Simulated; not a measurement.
# Bi, HSE06 with spin-orbit coupling: a self-consistent calculation at fixed positions

Program: an electronic-structure code (development build), plane waves with its own PAW datasets. The cell is a known structure type with other elements put in, at an estimated volume. It was generated, and needn't be a real material.

## Input

Lengths are in Å, energies in eV and positions fractional. Keys for the starting density, mixing and convergence are left out.

```yaml
crystal:
  lattice:
    - [0.0, 2.572009, 2.572009]
    - [2.572009, 0.0, 2.572009]
    - [2.572009, 2.572009, 0.0]
  atoms:
    - { symbol: Bi, position: [0.0, 0.0, 0.0] }
kpoints:
  mp_grid: { grid: [4, 4, 4], shift: [0, 0, 0] }
magnetization:
  noncollinear: true
  spin_orbit: true
scf:
  occupations: { method: cold, width: 0.0384 }
hamiltonian:
  pseudopotentials: { kind: paw_fr }
  xc: hse06
basis:
  ecutwfc: 420
```

## Result

The hybrid ran on the mesh above. Its free energy and density were then corrected to a 6×6×6 mesh, by adding the change that a PBE run showed between the two meshes.

- Free energy: -12412.5786 eV per cell, -12412.5786 eV per atom (its zero depends on the PAW datasets)
- Valence electrons: 15
- k-points at the start of the run: 8
- Spin: spinor wavefunctions, with every site's spin moment under 0.01 μB

Electrons near each atom are the smooth valence density's integral over a sphere (radii in Å: Bi 1.40). The spheres may overlap, only waves up to 11 Å⁻¹ are summed, and the values aren't ionic charges.

| Atom | Electrons |
|---|---|
| Bi 1 | 12.73 |

Long-wave Fourier components of the smooth valence density, as its integral over the cell times exp(-iG·r), in electrons:

| h k l | d, Å | Re | Im |
|---|---|---|---|
| 0 0 1 | 2.970 | 7.78 | 0.00 |
| 0 1 0 | 2.970 | 7.78 | 0.00 |
| 1 0 0 | 2.970 | 7.78 | 0.00 |
| 1 1 1 | 2.970 | 7.78 | 0.00 |
| 0 1 1 | 2.572 | 6.55 | 0.00 |
| 1 0 1 | 2.572 | 6.55 | 0.00 |
| 1 1 0 | 2.572 | 6.55 | 0.00 |
| 0 1 -1 | 1.819 | 3.65 | 0.00 |
| 1 0 -1 | 1.819 | 3.65 | 0.00 |
| 1 1 2 | 1.819 | 3.65 | 0.00 |
| 1 2 1 | 1.819 | 3.65 | 0.00 |
| 1 -1 0 | 1.819 | 3.65 | 0.00 |
| 2 1 1 | 1.819 | 3.65 | 0.00 |
| 0 1 2 | 1.551 | 2.43 | 0.00 |

This state isn't known to be the ground state.
